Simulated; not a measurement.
# Y4Sn2Zn10, r2SCAN: a self-consistent calculation at fixed positions

Program: an electronic-structure code (development build), plane waves with its own PAW datasets. The cell is a known structure type with other elements put in, at an estimated volume. It was generated, and needn't be a real material.

## Input

Lengths are in Å, energies in eV and positions fractional. Keys for the starting density, mixing and convergence are left out.

```yaml
crystal:
  lattice:
    - [4.456086, 0.0, 0.0]
    - [2.228043, -8.267404, 0.0]
    - [0.0, 0.0, -9.079623]
  atoms:
    - { symbol: "Y", position: [0.79598, 0.40804, 0.75] }
    - { symbol: "Y", position: [0.20402, 0.59196, 0.25] }
    - { symbol: "Y", position: [0.0, 0.0, 0.0] }
    - { symbol: "Y", position: [0.0, 0.0, 0.5] }
    - { symbol: Sn, position: [0.44534, 0.10932, 0.75] }
    - { symbol: Sn, position: [0.55466, 0.89068, 0.25] }
    - { symbol: Zn, position: [0.18592, 0.62816, 0.89153] }
    - { symbol: Zn, position: [0.81408, 0.37184, 0.39153] }
    - { symbol: Zn, position: [0.81408, 0.37184, 0.10847] }
    - { symbol: Zn, position: [0.18592, 0.62816, 0.60847] }
    - { symbol: Zn, position: [0.34439, 0.31122, 0.98261] }
    - { symbol: Zn, position: [0.65561, 0.68878, 0.48261] }
    - { symbol: Zn, position: [0.65561, 0.68878, 0.01739] }
    - { symbol: Zn, position: [0.34439, 0.31122, 0.51739] }
    - { symbol: Zn, position: [0.60514, 0.78972, 0.75] }
    - { symbol: Zn, position: [0.39486, 0.21028, 0.25] }
kpoints:
  mp_grid: { grid: [4, 2, 2], shift: [0.0, 0.5, 0.5] }
magnetization:
  spin_polarized: false
scf:
  occupations: { method: fermi_dirac, width: 0.0914 }
  lower_state_search: "off"
hamiltonian:
  pseudopotentials: { kind: paw }
  xc: r2scan
basis:
  ecutwfc: 500
```

## Result

- Free energy: -60780.7301 eV per cell, -3798.7956 eV per atom (its zero depends on the PAW datasets)
- Energy extrapolated to zero smearing: -60780.6727 eV per cell
- Valence electrons: 192
- k-points at the start of the run: 4
- Spin: not polarised

Electrons near each atom are the smooth valence density's integral over a sphere (radii in Å: Y 1.40, Sn 1.40, Zn 1.40). The spheres may overlap, only waves up to 11 Å⁻¹ are summed, and the values aren't ionic charges.

| Atom | Electrons |
|---|---|
| Y 1 | 8.82 |
| Y 2 | 8.82 |
| Y 3 | 8.69 |
| Y 4 | 8.69 |
| Sn 5 | 12.43 |
| Sn 6 | 12.43 |
| Zn 7 | 11.34 |
| Zn 8 | 11.34 |
| Zn 9 | 11.34 |
| Zn 10 | 11.34 |
| Zn 11 | 11.39 |
| Zn 12 | 11.39 |
| Zn 13 | 11.39 |
| Zn 14 | 11.39 |
| Zn 15 | 11.24 |
| Zn 16 | 11.24 |

Long-wave Fourier components of the smooth valence density, as its integral over the cell times exp(-iG·r), in electrons:

| h k l | d, Å | Re | Im |
|---|---|---|---|
| 0 1 0 | 8.267 | -19.9 | 0.00 |
| 0 1 1 | 6.113 | -11.5 | 0.00 |
| 0 1 -1 | 6.113 | 11.5 | 0.00 |
| 0 0 2 | 4.540 | 5.97 | 0.00 |
| 1 0 0 | 4.303 | -23.5 | 0.00 |
| 1 1 0 | 4.303 | -23.5 | 0.00 |
| 0 2 0 | 4.134 | -23.3 | 0.00 |
| 0 1 2 | 3.979 | -15.0 | 0.00 |
| 0 1 -2 | 3.979 | -15.0 | 0.00 |
| 1 0 1 | 3.888 | 7.81 | 0.00 |
| 1 0 -1 | 3.888 | -7.81 | 0.00 |
| 1 1 1 | 3.888 | -7.80 | 0.00 |
| 1 1 -1 | 3.888 | 7.80 | 0.00 |
| 0 2 1 | 3.762 | 19.2 | 0.00 |

This state isn't known to be the ground state.
